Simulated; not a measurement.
# B2Ru3Er, PBE: a self-consistent calculation at fixed positions

Program: an electronic-structure code (development build), plane waves with its own PAW datasets. The cell is strained, with displaced atoms. It was generated, and needn't be a real material.

## Input

Lengths are in Å, energies in eV and positions fractional. Keys for the starting density, mixing and convergence are left out.

```yaml
crystal:
  lattice:
    - [2.762866, 4.841572, -0.031855]
    - [-2.789702, 4.857066, -0.077447]
    - [0.02516, -0.034825, 3.015452]
  atoms:
    - { symbol: B, position: [0.366109, 0.313575, 0.998137] }
    - { symbol: B, position: [0.647888, 0.69365, 0.993444] }
    - { symbol: Ru, position: [0.472043, 0.483559, 0.534893] }
    - { symbol: Ru, position: [0.491866, 0.01645, 0.52014] }
    - { symbol: Ru, position: [0.983585, 0.491319, 0.495754] }
    - { symbol: Er, position: [0.033718, 0.996826, 0.995128] }
kpoints:
  mp_grid: { grid: [4, 4, 6], shift: [0.5, 0.0, 0.0] }
magnetization:
  spin_polarized: false
scf:
  occupations: { method: fermi_dirac }
  lower_state_search: "off"
hamiltonian:
  pseudopotentials: { kind: paw }
  xc: pbe
basis:
  ecutwfc: 420
```

## Result

- Free energy: -30035.4909 eV per cell, -5005.9152 eV per atom (its zero depends on the PAW datasets)
- Energy extrapolated to zero smearing: -30035.1728 eV per cell
- Valence electrons: 76
- k-points at the start of the run: 48
- Spin: not polarised

Electrons near each atom are the smooth valence density's integral over a sphere (radii in Å: B 1.15, Ru 1.40, Er 1.40). The spheres may overlap, only waves up to 11 Å⁻¹ are summed, and the values aren't ionic charges.

| Atom | Electrons |
|---|---|
| B 1 | 3.44 |
| B 2 | 2.98 |
| Ru 3 | 15.56 |
| Ru 4 | 15.64 |
| Ru 5 | 15.30 |
| Er 6 | 20.09 |

Long-wave Fourier components of the smooth valence density, as its integral over the cell times exp(-iG·r), in electrons:

| h k l | d, Å | Re | Im |
|---|---|---|---|
| 1 1 0 | 4.848 | 2.44 | -1.11 |
| 0 1 0 | 4.829 | 3.64 | -3.02 |
| 1 0 0 | 4.807 | 2.21 | -5.33 |
| 0 0 1 | 3.015 | -11.4 | 3.64 |
| 1 2 0 | 2.800 | 7.45 | -2.75 |
| 2 1 0 | 2.787 | 7.18 | -12.1 |
| 1 -1 0 | 2.776 | 6.70 | -4.46 |
| 0 1 -1 | 2.587 | 20.2 | 2.56 |
| 1 1 -1 | 2.587 | 20.9 | -5.02 |
| 1 0 1 | 2.557 | 19.6 | -4.38 |
| 1 0 -1 | 2.550 | 18.7 | 0.97 |
| 1 1 1 | 2.534 | 19.5 | -2.45 |
| 0 1 1 | 2.528 | 20.2 | 2.19 |
| 2 2 0 | 2.424 | 31.8 | 1.19 |

This state isn't known to be the ground state.
